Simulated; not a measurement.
# Sr4Pd4In2, PBE: a self-consistent calculation at fixed positions

Program: an electronic-structure code (development build), plane waves with its own PAW datasets. The cell is strained, with displaced atoms. It was generated, and needn't be a real material.

## Input

Lengths are in Å, energies in eV and positions fractional. Keys for the starting density, mixing and convergence are left out.

```yaml
crystal:
  lattice:
    - [-0.042619, 6.027239, 0.070556]
    - [5.421768, -3.050649, 0.031396]
    - [1.920542, -0.108224, -8.166488]
  atoms:
    - { symbol: Sr, position: [0.494514, 0.696035, 0.643229] }
    - { symbol: Sr, position: [0.792005, 0.306915, 0.842423] }
    - { symbol: Sr, position: [0.502377, 0.310679, 0.356685] }
    - { symbol: Sr, position: [0.223406, 0.70769, 0.145111] }
    - { symbol: Pd, position: [0.255567, 0.269699, 0.993918] }
    - { symbol: Pd, position: [0.998291, 0.737831, 0.502159] }
    - { symbol: Pd, position: [0.72923, 0.720093, 0.011535] }
    - { symbol: Pd, position: [0.008412, 0.268398, 0.496787] }
    - { symbol: In, position: [0.133815, 0.995017, 0.746893] }
    - { symbol: In, position: [0.867412, 0.992273, 0.250737] }
kpoints:
  mp_grid: { grid: [4, 4, 3], shift: [0.5, 0.0, 0.0] }
magnetization:
  spin_polarized: false
scf:
  occupations: { method: fermi_dirac }
  lower_state_search: "off"
hamiltonian:
  pseudopotentials: { kind: paw }
  xc: pbe
basis:
  ecutwfc: 420
```

## Result

- Free energy: -53270.5148 eV per cell, -5327.0515 eV per atom (its zero depends on the PAW datasets)
- Energy extrapolated to zero smearing: -53270.4479 eV per cell
- Valence electrons: 138
- k-points at the start of the run: 24
- Spin: not polarised

Electrons near each atom are the smooth valence density's integral over a sphere (radii in Å: Sr 1.40, Pd 1.40, In 1.40). The spheres may overlap, only waves up to 11 Å⁻¹ are summed, and the values aren't ionic charges.

| Atom | Electrons |
|---|---|
| Sr 1 | 8.04 |
| Sr 2 | 8.03 |
| Sr 3 | 8.05 |
| Sr 4 | 8.03 |
| Pd 5 | 17.21 |
| Pd 6 | 17.25 |
| Pd 7 | 17.22 |
| Pd 8 | 17.23 |
| In 9 | 11.53 |
| In 10 | 11.54 |

Long-wave Fourier components of the smooth valence density, as its integral over the cell times exp(-iG·r), in electrons:

| h k l | d, Å | Re | Im |
|---|---|---|---|
| 0 0 1 | 8.188 | -1.04 | -0.30 |
| 0 1 0 | 5.272 | 3.69 | 1.07 |
| 1 -1 0 | 5.251 | 33.7 | 0.05 |
| 1 0 0 | 5.213 | 31.2 | -1.14 |
| 0 1 1 | 4.947 | 0.45 | 0.02 |
| 1 -1 -1 | 4.703 | 14.7 | 2.36 |
| 1 0 1 | 4.581 | -16.2 | 0.73 |
| 1 0 -1 | 4.234 | -27.9 | -0.36 |
| 1 -1 1 | 4.183 | 26.5 | -1.16 |
| 0 0 2 | 4.094 | 30.7 | -1.38 |
| 0 1 -1 | 4.051 | -3.08 | 0.36 |
| 0 1 2 | 3.638 | 2.03 | -0.80 |
| 1 -1 -2 | 3.450 | 5.69 | 1.44 |
| 1 0 2 | 3.365 | 6.42 | -0.78 |

This state isn't known to be the ground state.
